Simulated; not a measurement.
# Ga3Cl4Te4, PBE: a self-consistent calculation at fixed positions

Program: an electronic-structure code (development build), plane waves with its own PAW datasets. The cell is a crystal's, with a point defect. It was generated, and needn't be a real material.

## Input

Lengths are in Å, energies in eV and positions fractional. Keys for the starting density, mixing and convergence are left out.

```yaml
crystal:
  lattice:
    - [5.662852, -0.020499, 0.035113]
    - [-0.050673, 13.916203, -0.139495]
    - [0.024493, -0.039362, 3.944116]
  atoms:
    - { symbol: Ga, position: [0.014011, 0.333765, 0.003983] }
    - { symbol: Ga, position: [0.975384, 0.694722, 0.022535] }
    - { symbol: Ga, position: [0.457112, 0.824221, 0.514761] }
    - { symbol: Cl, position: [0.240984, 0.425527, 0.005051] }
    - { symbol: Cl, position: [0.684293, 0.562676, 0.017537] }
    - { symbol: Cl, position: [0.720422, 0.080512, 0.569553] }
    - { symbol: Cl, position: [0.237859, 0.92006, 0.506588] }
    - { symbol: Te, position: [0.296105, 0.155852, 0.934428] }
    - { symbol: Te, position: [0.76089, 0.846237, 0.011665] }
    - { symbol: Te, position: [0.729383, 0.34626, 0.484153] }
    - { symbol: Te, position: [0.28796, 0.657575, 0.509726] }
kpoints:
  mp_grid: { grid: [3, 2, 5], shift: [0.0, 0.0, 0.0] }
magnetization:
  spin_polarized: false
scf:
  occupations: { method: fermi_dirac }
  lower_state_search: "off"
hamiltonian:
  pseudopotentials: { kind: paw }
  xc: pbe
basis:
  ecutwfc: 420
```

## Result

- Free energy: -43587.5953 eV per cell, -3962.5087 eV per atom (its zero depends on the PAW datasets)
- Energy extrapolated to zero smearing: -43587.5063 eV per cell
- Valence electrons: 131
- k-points at the start of the run: 16
- Spin: not polarised

Electrons near each atom are the smooth valence density's integral over a sphere (radii in Å: Ga 1.40, Cl 1.28, Te 1.40). The spheres may overlap, only waves up to 11 Å⁻¹ are summed, and the values aren't ionic charges.

| Atom | Electrons |
|---|---|
| Ga 1 | 12.91 |
| Ga 2 | 12.02 |
| Ga 3 | 12.92 |
| Cl 4 | 6.61 |
| Cl 5 | 6.16 |
| Cl 6 | 6.04 |
| Cl 7 | 6.56 |
| Te 8 | 13.76 |
| Te 9 | 14.24 |
| Te 10 | 14.10 |
| Te 11 | 14.16 |

Long-wave Fourier components of the smooth valence density, as its integral over the cell times exp(-iG·r), in electrons:

| h k l | d, Å | Re | Im |
|---|---|---|---|
| 0 1 0 | 13.914 | -5.27 | 11.9 |
| 0 2 0 | 6.957 | -28.5 | 13.1 |
| 1 0 0 | 5.662 | 1.22 | -1.82 |
| 1 -1 0 | 5.258 | -13.2 | 5.43 |
| 1 1 0 | 5.232 | -10.6 | -7.72 |
| 0 3 0 | 4.638 | 7.41 | -8.17 |
| 1 -2 0 | 4.407 | 17.9 | -0.48 |
| 1 2 0 | 4.377 | -29.9 | 3.89 |
| 0 0 1 | 3.943 | 9.52 | 4.04 |
| 0 1 -1 | 3.814 | -8.51 | -14.0 |
| 0 1 1 | 3.774 | -0.23 | -2.50 |
| 1 -3 0 | 3.600 | 25.9 | 5.14 |
| 1 3 0 | 3.576 | 27.1 | -1.71 |
| 0 4 0 | 3.478 | -41.2 | -7.37 |

This state isn't known to be the ground state.
